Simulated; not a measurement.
# Al2O2Cl2Ca2H2I2, r2SCAN: a self-consistent calculation at fixed positions

Program: an electronic-structure code (development build), plane waves with its own PAW datasets. The cell is a stack of two films. It was generated, and needn't be a real material.

## Input

Lengths are in Å, energies in eV and positions fractional. Keys for the starting density, mixing and convergence are left out.

```yaml
crystal:
  lattice:
    - [3.659715, 0.00795, -0.087093]
    - [0.025569, 12.412304, -0.061712]
    - [-0.135028, -0.02975, 6.024173]
  atoms:
    - { symbol: Al, position: [0.691546, 0.562315, 0.198115] }
    - { symbol: Al, position: [0.177114, 0.002587, 0.161711] }
    - { symbol: O, position: [0.215193, 0.502186, 0.172508] }
    - { symbol: O, position: [0.676685, 0.063799, 0.192526] }
    - { symbol: Cl, position: [0.171906, 0.672518, 0.284005] }
    - { symbol: Cl, position: [0.724666, 0.898705, 0.05525] }
    - { symbol: Ca, position: [0.563297, 0.416857, 0.775286] }
    - { symbol: Ca, position: [0.090277, 0.097193, 0.493116] }
    - { symbol: H, position: [0.094357, 0.261018, 0.79799] }
    - { symbol: H, position: [0.599853, 0.256669, 0.501545] }
    - { symbol: I, position: [0.572935, 0.923663, 0.774044] }
    - { symbol: I, position: [0.104814, 0.581467, 0.511542] }
kpoints:
  mp_grid: { grid: [5, 2, 3], shift: [0.5, 0.5, 0.0] }
magnetization:
  spin_polarized: false
scf:
  occupations: { method: cold, width: 0.032 }
  lower_state_search: "off"
hamiltonian:
  pseudopotentials: { kind: paw }
  xc: r2scan
basis:
  ecutwfc: 500
```

## Result

- Free energy: -23095.9171 eV per cell, -1924.6598 eV per atom (its zero depends on the PAW datasets)
- Energy extrapolated to zero smearing: -23095.9171 eV per cell
- Valence electrons: 88
- k-points at the start of the run: 15
- Spin: not polarised

Electrons near each atom are the smooth valence density's integral over a sphere (radii in Å: Al 1.40, O 0.95, Cl 1.28, Ca 1.40, H 0.66, I 1.40). The spheres may overlap, only waves up to 11 Å⁻¹ are summed, and the values aren't ionic charges.

| Atom | Electrons |
|---|---|
| Al 1 | 2.79 |
| Al 2 | 2.69 |
| O 3 | 5.73 |
| O 4 | 5.70 |
| Cl 5 | 7.24 |
| Cl 6 | 7.35 |
| Ca 7 | 8.32 |
| Ca 8 | 8.52 |
| H 9 | 0.57 |
| H 10 | 0.59 |
| I 11 | 16.04 |
| I 12 | 16.18 |

Long-wave Fourier components of the smooth valence density, as its integral over the cell times exp(-iG·r), in electrons:

| h k l | d, Å | Re | Im |
|---|---|---|---|
| 0 1 0 | 12.412 | 1.65 | 11.9 |
| 0 2 0 | 6.206 | 32.3 | -5.91 |
| 0 0 1 | 6.019 | -9.54 | 2.70 |
| 0 1 -1 | 5.437 | 8.64 | -5.23 |
| 0 1 1 | 5.395 | 13.0 | 5.61 |
| 0 2 -1 | 4.342 | 22.8 | 21.2 |
| 0 2 1 | 4.300 | -22.9 | 25.7 |
| 0 3 0 | 4.137 | 0.38 | 14.0 |
| 1 0 0 | 3.657 | -1.36 | -2.92 |
| 1 1 0 | 3.511 | -8.84 | 19.8 |
| 1 -1 0 | 3.504 | -14.2 | 16.4 |
| 0 3 -1 | 3.425 | 7.93 | -3.08 |
| 0 3 1 | 3.394 | -10.7 | -2.33 |
| 1 0 -1 | 3.191 | -7.72 | 27.8 |

This state isn't known to be the ground state.
